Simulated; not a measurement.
# Ni4Hf2, r2SCAN0: a self-consistent calculation at fixed positions

Program: an electronic-structure code (development build), plane waves with its own PAW datasets. The cell matches entry 1522692 of the Crystallography Open Database, at 1.001 times its volume per atom.

## Input

Lengths are in Å, energies in eV and positions fractional. Keys for the starting density, mixing and convergence are left out.

```yaml
crystal:
  lattice:
    - [0.0, 3.454506, 3.454506]
    - [3.454506, 0.0, 3.454506]
    - [3.454506, 3.454506, 0.0]
  atoms:
    - { symbol: Ni, position: [0.625, 0.625, 0.625], spin: 2.0 }
    - { symbol: Ni, position: [0.125, 0.625, 0.625], spin: 2.0 }
    - { symbol: Ni, position: [0.625, 0.625, 0.125], spin: 2.0 }
    - { symbol: Ni, position: [0.625, 0.125, 0.625], spin: 2.0 }
    - { symbol: Hf, position: [0.0, 0.0, 0.0] }
    - { symbol: Hf, position: [0.25, 0.25, 0.25] }
kpoints:
  mp_grid: { grid: [5, 5, 5], shift: [0, 0, 0] }
magnetization:
  spin_polarized: true
scf:
  occupations: { method: gaussian, width: 0.1303 }
hamiltonian:
  pseudopotentials: { kind: paw }
  xc: r2scan0
basis:
  ecutwfc: 500
```

## Result

- Free energy: -54828.3971 eV per cell, -9138.0662 eV per atom (its zero depends on the PAW datasets)
- Energy extrapolated to zero smearing: -54828.3954 eV per cell
- Valence electrons: 124
- k-points at the start of the run: 10
- Spin: collinear
- Total spin moment of the cell: about 0.0 μB

Electrons near each atom are the smooth valence density's integral over a sphere (radii in Å: Ni 1.38, Hf 1.40). The spheres may overlap, only waves up to 11 Å⁻¹ are summed, and the values aren't ionic charges. The spin moments are the program's own, from other spheres that don't overlap.

| Atom | Electrons | Spin moment, μB |
|---|---|---|
| Ni 1 | 18.09 | 0.59 |
| Ni 2 | 18.09 | 0.59 |
| Ni 3 | 18.09 | 0.59 |
| Ni 4 | 18.09 | 0.59 |
| Hf 5 | 23.88 | -0.41 |
| Hf 6 | 23.88 | -0.41 |

Long-wave Fourier components of the smooth valence density, as its integral over the cell times exp(-iG·r), in electrons:

| h k l | d, Å | Re | Im |
|---|---|---|---|
| 0 0 1 | 3.989 | -1.38 | 1.38 |
| 0 1 0 | 3.989 | -1.38 | 1.38 |
| 1 0 0 | 3.989 | -1.38 | 1.38 |
| 1 1 1 | 3.989 | -1.38 | -1.38 |
| 0 1 -1 | 2.443 | 29.6 | 0.00 |
| 1 0 -1 | 2.443 | 29.6 | 0.00 |
| 1 1 2 | 2.443 | 29.6 | 0.00 |
| 1 2 1 | 2.443 | 29.6 | 0.00 |
| 1 -1 0 | 2.443 | 29.6 | 0.00 |
| 2 1 1 | 2.443 | 29.6 | 0.00 |
| 0 1 2 | 2.083 | 28.0 | 28.0 |
| 0 2 1 | 2.083 | 28.0 | 28.0 |
| 1 0 2 | 2.083 | 28.0 | 28.0 |
| 1 1 -1 | 2.083 | 28.0 | -28.0 |

This state isn't known to be the ground state.
